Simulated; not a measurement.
# As2BRu2, revPBE: a self-consistent calculation at fixed positions

Program: an electronic-structure code (development build), plane waves with its own PAW datasets. The cell is a slab in vacuum. It was generated, and needn't be a real material.

## Input

Lengths are in Å, energies in eV and positions fractional. Keys for the starting density, mixing and convergence are left out.

```yaml
crystal:
  lattice:
    - [5.046691, 0.0, 0.0]
    - [0.011536, 5.967666, 0.0]
    - [0.0, 0.0, 18.32286467]
  atoms:
    - { symbol: As, position: [0.245285, 0.293021, 0.46390126] }
    - { symbol: As, position: [0.275926, 0.915865, 0.53609874] }
    - { symbol: B, position: [0.771135, 0.127075, 0.49632579] }
    - { symbol: Ru, position: [0.011573, 0.574946, 0.49743776] }
    - { symbol: Ru, position: [0.508198, 0.618602, 0.50496497] }
kpoints:
  mp_grid: { grid: [4, 3, 1], shift: [0.0, 0.0, 0.0] }
magnetization:
  spin_polarized: false
scf:
  occupations: { method: fermi_dirac, width: 0.0123 }
  lower_state_search: "off"
hamiltonian:
  pseudopotentials: { kind: paw }
  xc: revpbe
efield:
  axis: 3
  dipole_correction: true
  amplitude: 0.025
basis:
  ecutwfc: 420
```

## Result

- Free energy: -21636.4320 eV per cell, -4327.2864 eV per atom (its zero depends on the PAW datasets)
- Energy extrapolated to zero smearing: -21636.4294 eV per cell
- Valence electrons: 65
- k-points at the start of the run: 7
- Spin: not polarised

Electrons near each atom are the smooth valence density's integral over a sphere (radii in Å: As 1.40, B 1.15, Ru 1.40). The spheres may overlap, only waves up to 11 Å⁻¹ are summed, and the values aren't ionic charges.

| Atom | Electrons |
|---|---|
| As 1 | 14.35 |
| As 2 | 14.20 |
| B 3 | 1.95 |
| Ru 4 | 15.28 |
| Ru 5 | 15.22 |

Long-wave Fourier components of the smooth valence density, as its integral over the cell times exp(-iG·r), in electrons:

| h k l | d, Å | Re | Im |
|---|---|---|---|
| 0 0 1 | 18.323 | -63.2 | 0.17 |
| 0 0 2 | 9.161 | 58.3 | -0.33 |
| 0 0 3 | 6.108 | -51.0 | 0.46 |
| 0 1 0 | 5.968 | -13.1 | 8.00 |
| 0 1 1 | 5.674 | 8.56 | -4.86 |
| 0 1 -1 | 5.674 | 17.6 | -11.2 |
| 1 0 0 | 5.047 | -1.42 | -23.5 |
| 0 1 2 | 5.000 | -4.52 | 2.13 |
| 0 1 -2 | 5.000 | -21.6 | 14.1 |
| 1 0 1 | 4.865 | 1.34 | 21.5 |
| 1 0 -1 | 4.865 | 1.38 | 23.8 |
| 0 0 4 | 4.581 | 42.4 | -0.57 |
| 1 0 2 | 4.420 | -1.16 | -18.0 |
| 1 0 -2 | 4.420 | -1.24 | -22.4 |

This state isn't known to be the ground state.
